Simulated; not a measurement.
# La4S8Cu4, PBEsol: a self-consistent calculation at fixed positions

Program: an electronic-structure code (development build), plane waves with its own PAW datasets. The cell is a slab in vacuum. It was generated, and needn't be a real material.

## Input

Lengths are in Å, energies in eV and positions fractional. Keys for the starting density, mixing and convergence are left out.

```yaml
crystal:
  lattice:
    - [6.981326, 0.0, 0.0]
    - [-1.013606, 6.587643, 0.0]
    - [0.0, 0.0, 23.84390977]
  atoms:
    - { symbol: La, position: [0.198099, 0.823708, 0.48983659] }
    - { symbol: La, position: [0.288417, 0.190513, 0.64351484] }
    - { symbol: La, position: [0.803191, 0.196362, 0.4590587] }
    - { symbol: La, position: [0.707837, 0.818455, 0.61107252] }
    - { symbol: S, position: [0.709645, 0.418544, 0.35648516] }
    - { symbol: S, position: [0.790253, 0.590965, 0.50990367] }
    - { symbol: S, position: [0.303615, 0.593566, 0.59111629] }
    - { symbol: S, position: [0.217739, 0.411735, 0.43935412] }
    - { symbol: Cu, position: [0.438175, 0.399866, 0.51995178], spin: 1.0 }
    - { symbol: Cu, position: [0.05941, 0.582042, 0.3646366], spin: -1.0 }
    - { symbol: Cu, position: [0.565027, 0.58453, 0.42706789], spin: 1.0 }
    - { symbol: Cu, position: [0.939249, 0.399628, 0.58886683], spin: -1.0 }
    - { symbol: S, position: [0.496666, 0.097739, 0.54373613] }
    - { symbol: S, position: [0.001225, 0.912958, 0.38929322] }
    - { symbol: S, position: [0.493644, 0.895609, 0.40528782] }
    - { symbol: S, position: [0.9992, 0.066424, 0.55729678] }
kpoints:
  mp_grid: { grid: [3, 3, 1], shift: [0.5, 0.5, 0.0] }
magnetization:
  spin_polarized: true
scf:
  occupations: { method: fermi_dirac }
hamiltonian:
  pseudopotentials: { kind: paw }
  xc: pbesol
efield:
  axis: 3
  dipole_correction: true
basis:
  ecutwfc: 420
```

## Result

- Free energy: -58090.8999 eV per cell, -3630.6812 eV per atom (its zero depends on the PAW datasets)
- Energy extrapolated to zero smearing: -58090.6830 eV per cell
- Valence electrons: 168
- k-points at the start of the run: 5
- Spin: collinear
- Total spin moment of the cell: about 0.7 μB

Electrons near each atom are the smooth valence density's integral over a sphere (radii in Å: La 1.40, S 1.32, Cu 1.40). The spheres may overlap, only waves up to 11 Å⁻¹ are summed, and the values aren't ionic charges. The spin moments are the program's own, from other spheres that don't overlap.

| Atom | Electrons | Spin moment, μB |
|---|---|---|
| La 1 | 8.20 | 0.00 |
| La 2 | 8.15 | 0.07 |
| La 3 | 8.15 | 0.00 |
| La 4 | 8.14 | 0.03 |
| S 5 | 5.11 | 0.03 |
| S 6 | 5.29 | 0.00 |
| S 7 | 5.27 | 0.00 |
| S 8 | 5.25 | 0.01 |
| Cu 9 | 18.65 | 0.00 |
| Cu 10 | 18.19 | 0.04 |
| Cu 11 | 18.57 | 0.01 |
| Cu 12 | 18.23 | 0.00 |
| S 13 | 5.44 | 0.00 |
| S 14 | 5.13 | 0.07 |
| S 15 | 5.19 | 0.02 |
| S 16 | 5.43 | 0.00 |

Long-wave Fourier components of the smooth valence density, as its integral over the cell times exp(-iG·r), in electrons:

| h k l | d, Å | Re | Im |
|---|---|---|---|
| 0 0 1 | 23.844 | -141 | -5.11 |
| 0 0 2 | 11.922 | 76.7 | 6.14 |
| 0 0 3 | 7.948 | -10.5 | -1.37 |
| 1 0 0 | 6.900 | 0.92 | 0.36 |
| 1 0 1 | 6.628 | 6.45 | -3.39 |
| 1 0 -1 | 6.628 | 1.58 | 1.54 |
| 0 1 0 | 6.588 | -46.4 | -2.70 |
| 0 1 1 | 6.350 | 56.2 | 16.3 |
| 0 1 -1 | 6.350 | 21.4 | -8.93 |
| 1 0 2 | 5.972 | -17.9 | 0.19 |
| 1 0 -2 | 5.972 | -13.0 | 2.82 |
| 0 0 4 | 5.961 | -27.8 | -6.56 |
| 0 1 2 | 5.766 | -46.1 | -21.6 |
| 0 1 -2 | 5.766 | 5.73 | 8.43 |

This state isn't known to be the ground state.
